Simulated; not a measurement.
# Li4Re2Si2O8, a composed functional: a self-consistent calculation at fixed positions

Program: an electronic-structure code (development build), plane waves with its own PAW datasets. The cell is a known structure type with other elements put in, then strained and with its atoms displaced. It was generated, and needn't be a real material.

## Input

Lengths are in Å, energies in eV and positions fractional. Keys for the starting density, mixing and convergence are left out.

```yaml
crystal:
  lattice:
    - [6.474324, -0.004703, 0.005256]
    - [-0.004009, 5.438637, 0.121238]
    - [0.004163, 0.112645, 4.803716]
  atoms:
    - { symbol: Li, position: [0.240022, 0.329822, 0.043509] }
    - { symbol: Li, position: [0.228051, 0.710769, 0.495106] }
    - { symbol: Li, position: [0.738996, 0.36941, 0.027006] }
    - { symbol: Li, position: [0.773903, 0.711734, 0.500223] }
    - { symbol: Re, position: [0.489827, 0.843894, 0.013497] }
    - { symbol: Re, position: [0.0233, 0.174506, 0.459342] }
    - { symbol: Si, position: [0.006509, 0.842556, 0.993919] }
    - { symbol: Si, position: [0.509904, 0.173644, 0.468574] }
    - { symbol: O, position: [0.226258, 0.703052, 0.900224] }
    - { symbol: O, position: [0.268113, 0.299035, 0.388195] }
    - { symbol: O, position: [0.792113, 0.677049, 0.911007] }
    - { symbol: O, position: [0.715193, 0.329535, 0.38047] }
    - { symbol: O, position: [0.999792, 0.122666, 0.978451] }
    - { symbol: O, position: [0.493416, 0.853913, 0.408391] }
    - { symbol: O, position: [0.49963, 0.164037, 0.86433] }
    - { symbol: O, position: [0.980064, 0.857387, 0.385313] }
kpoints:
  mp_grid: { grid: [3, 4, 4], shift: [0.0, 0.0, 0.5] }
magnetization:
  spin_polarized: false
scf:
  occupations: { method: cold, width: 0.0363 }
  lower_state_search: "off"
hamiltonian:
  pseudopotentials: { kind: paw }
  xc: { exchange: r2scan, correlation: pbesol }
basis:
  ecutwfc: 500
```

## Result

- Free energy: -28451.5375 eV per cell, -1778.2211 eV per atom (its zero depends on the PAW datasets)
- Energy extrapolated to zero smearing: -28451.5366 eV per cell
- Valence electrons: 98
- k-points at the start of the run: 24
- Spin: not polarised

Electrons near each atom are the smooth valence density's integral over a sphere (radii in Å: Li 1.40, Re 1.40, Si 1.40, O 0.95). The spheres may overlap, only waves up to 11 Å⁻¹ are summed, and the values aren't ionic charges.

| Atom | Electrons |
|---|---|
| Li 1 | 4.27 |
| Li 2 | 3.74 |
| Li 3 | 4.39 |
| Li 4 | 4.33 |
| Re 5 | 14.31 |
| Re 6 | 14.58 |
| Si 7 | 6.49 |
| Si 8 | 5.53 |
| O 9 | 5.90 |
| O 10 | 6.05 |
| O 11 | 5.83 |
| O 12 | 5.89 |
| O 13 | 5.94 |
| O 14 | 5.90 |
| O 15 | 5.85 |
| O 16 | 6.00 |

Long-wave Fourier components of the smooth valence density, as its integral over the cell times exp(-iG·r), in electrons:

| h k l | d, Å | Re | Im |
|---|---|---|---|
| 1 0 0 | 6.474 | 1.16 | -2.33 |
| 0 1 0 | 5.434 | 16.1 | 0.15 |
| 0 0 1 | 4.800 | 1.52 | -8.09 |
| 1 -1 0 | 4.165 | 1.40 | 7.28 |
| 1 1 0 | 4.159 | -1.40 | -13.3 |
| 1 0 1 | 3.859 | -12.1 | -2.06 |
| 1 0 -1 | 3.853 | -12.3 | 3.45 |
| 0 1 1 | 3.682 | -5.31 | 11.9 |
| 0 1 -1 | 3.519 | 5.30 | 14.9 |
| 2 0 0 | 3.237 | 13.1 | -0.45 |
| 1 1 1 | 3.201 | -9.48 | -2.37 |
| 1 -1 -1 | 3.200 | -13.1 | 3.79 |
| 1 -1 1 | 3.095 | -4.26 | -4.23 |
| 1 1 -1 | 3.089 | 0.36 | 1.11 |

This state isn't known to be the ground state.
